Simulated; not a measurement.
# Pt4Si4Y2, PBE: a self-consistent calculation at fixed positions

Program: an electronic-structure code (development build), plane waves with its own PAW datasets. The cell is a slab in vacuum. It was generated, and needn't be a real material.

## Input

Lengths are in Å, energies in eV and positions fractional. Keys for the starting density, mixing and convergence are left out.

```yaml
crystal:
  lattice:
    - [4.179524, 0.0, 0.0]
    - [0.043403, 4.184357, 0.0]
    - [0.0, 0.0, 18.768829]
  atoms:
    - { symbol: Pt, position: [0.960449, 0.074072, 0.392763] }
    - { symbol: Pt, position: [0.407006, 0.534572, 0.395645] }
    - { symbol: Si, position: [0.020244, 0.018709, 0.147473] }
    - { symbol: Si, position: [0.519899, 0.536285, 0.150171] }
    - { symbol: Pt, position: [0.074861, 0.544839, 0.077682] }
    - { symbol: Pt, position: [0.515177, 0.034582, 0.210545] }
    - { symbol: Si, position: [0.953867, 0.637109, 0.453736] }
    - { symbol: Si, position: [0.510606, 0.034734, 0.319779] }
    - { symbol: "Y", position: [0.936204, 0.533778, 0.273097] }
    - { symbol: "Y", position: [0.457954, 0.032612, 0.031106] }
kpoints:
  mp_grid: { grid: [4, 4, 1], shift: [0.5, 0.5, 0.0] }
magnetization:
  spin_polarized: false
scf:
  occupations: { method: fermi_dirac }
  lower_state_search: "off"
hamiltonian:
  pseudopotentials: { kind: paw }
  xc: pbe
basis:
  ecutwfc: 420
```

## Result

- Free energy: -60337.4386 eV per cell, -6033.7439 eV per atom (its zero depends on the PAW datasets)
- Energy extrapolated to zero smearing: -60337.3431 eV per cell
- Valence electrons: 110
- k-points at the start of the run: 8
- Spin: not polarised

Electrons near each atom are the smooth valence density's integral over a sphere (radii in Å: Pt 1.40, Si 1.40, Y 1.40). The spheres may overlap, only waves up to 11 Å⁻¹ are summed, and the values aren't ionic charges.

| Atom | Electrons |
|---|---|
| Pt 1 | 17.34 |
| Pt 2 | 17.23 |
| Si 3 | 3.84 |
| Si 4 | 3.92 |
| Pt 5 | 17.30 |
| Pt 6 | 17.74 |
| Si 7 | 3.93 |
| Si 8 | 4.43 |
| Y 9 | 9.00 |
| Y 10 | 8.91 |

Long-wave Fourier components of the smooth valence density, as its integral over the cell times exp(-iG·r), in electrons:

| h k l | d, Å | Re | Im |
|---|---|---|---|
| 0 0 1 | 18.769 | 0.28 | -71.0 |
| 0 0 2 | 9.384 | 1.00 | 7.71 |
| 0 0 3 | 6.256 | 10.6 | -33.5 |
| 0 0 4 | 4.692 | -14.4 | 4.56 |
| 0 1 0 | 4.184 | -0.39 | -0.89 |
| 1 0 0 | 4.179 | 0.19 | -7.52 |
| 0 1 1 | 4.084 | -1.00 | 0.16 |
| 0 1 -1 | 4.084 | 2.32 | 4.60 |
| 1 0 1 | 4.079 | -3.64 | -2.27 |
| 1 0 -1 | 4.079 | -0.72 | -7.01 |
| 0 1 2 | 3.822 | -5.42 | 2.29 |
| 0 1 -2 | 3.822 | -12.3 | 3.08 |
| 1 0 2 | 3.818 | 6.57 | -7.21 |
| 1 0 -2 | 3.818 | 11.3 | -11.6 |

This state isn't known to be the ground state.
